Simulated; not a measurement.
# Cl10Pa2, r2SCAN with spin-orbit coupling: a self-consistent calculation at fixed positions

Program: an electronic-structure code (development build), plane waves with its own PAW datasets. The cell matches entry 2310374 of the Crystallography Open Database, at 1.004 times its volume per atom.

## Input

Lengths are in Å, energies in eV and positions fractional. Keys for the starting density, mixing and convergence are left out.

```yaml
crystal:
  lattice:
    - [3.989969, 5.682077, 0.0]
    - [3.989969, -5.682077, 0.0]
    - [2.222818, 0.0, -8.069891]
  atoms:
    - { symbol: Cl, position: [0.2885, 0.7115, 0.75] }
    - { symbol: Cl, position: [0.7115, 0.2885, 0.25] }
    - { symbol: Cl, position: [0.3818, 0.2544, 0.6635] }
    - { symbol: Cl, position: [0.7456, 0.6182, 0.8365] }
    - { symbol: Cl, position: [0.6182, 0.7456, 0.3365] }
    - { symbol: Cl, position: [0.2544, 0.3818, 0.1635] }
    - { symbol: Cl, position: [0.1234, 0.8654, 0.4376] }
    - { symbol: Cl, position: [0.1346, 0.8766, 0.0624] }
    - { symbol: Cl, position: [0.8766, 0.1346, 0.5624] }
    - { symbol: Cl, position: [0.8654, 0.1234, 0.9376] }
    - { symbol: Pa, position: [0.0717, 0.9283, 0.75] }
    - { symbol: Pa, position: [0.9283, 0.0717, 0.25] }
kpoints:
  mp_grid: { grid: [3, 3, 3], shift: [0.5, 0.5, 0.5] }
magnetization:
  noncollinear: true
  spin_orbit: true
scf:
  occupations: { method: cold, width: 0.1662 }
hamiltonian:
  pseudopotentials: { kind: paw_fr }
  xc: r2scan
basis:
  ecutwfc: 500
```

## Result

- Free energy: -38111.3602 eV per cell, -3175.9467 eV per atom (its zero depends on the PAW datasets)
- Energy extrapolated to zero smearing: -38111.3602 eV per cell
- Valence electrons: 96
- k-points at the start of the run: 10
- Spin: spinor wavefunctions, with every site's spin moment under 0.01 μB

Electrons near each atom are the smooth valence density's integral over a sphere (radii in Å: Cl 1.28, Pa 1.40). The spheres may overlap, only waves up to 11 Å⁻¹ are summed, and the values aren't ionic charges.

| Atom | Electrons |
|---|---|
| Cl 1 | 6.27 |
| Cl 2 | 6.27 |
| Cl 3 | 6.26 |
| Cl 4 | 6.26 |
| Cl 5 | 6.26 |
| Cl 6 | 6.26 |
| Cl 7 | 6.27 |
| Cl 8 | 6.27 |
| Cl 9 | 6.27 |
| Cl 10 | 6.27 |
| Pa 11 | 9.69 |
| Pa 12 | 9.69 |

Long-wave Fourier components of the smooth valence density, as its integral over the cell times exp(-iG·r), in electrons:

| h k l | d, Å | Re | Im |
|---|---|---|---|
| 0 1 0 | 6.371 | 22.1 | 0.00 |
| 1 0 0 | 6.371 | 22.1 | 0.00 |
| 1 -1 0 | 5.682 | 16.0 | 0.00 |
| 0 1 1 | 5.640 | -13.4 | 0.00 |
| 1 0 1 | 5.640 | 13.4 | 0.00 |
| 1 -1 1 | 4.646 | 12.5 | 0.00 |
| 1 -1 -1 | 4.646 | -12.5 | 0.00 |
| 0 1 -1 | 4.538 | 5.02 | 0.00 |
| 1 0 -1 | 4.538 | -5.02 | 0.00 |
| 0 0 2 | 4.035 | -18.8 | 0.00 |
| 1 1 0 | 3.847 | 28.2 | 0.00 |
| 0 1 2 | 3.808 | -11.2 | 0.00 |
| 1 0 2 | 3.808 | -11.2 | 0.00 |
| 1 -2 0 | 3.398 | -6.88 | 0.00 |

This state isn't known to be the ground state.
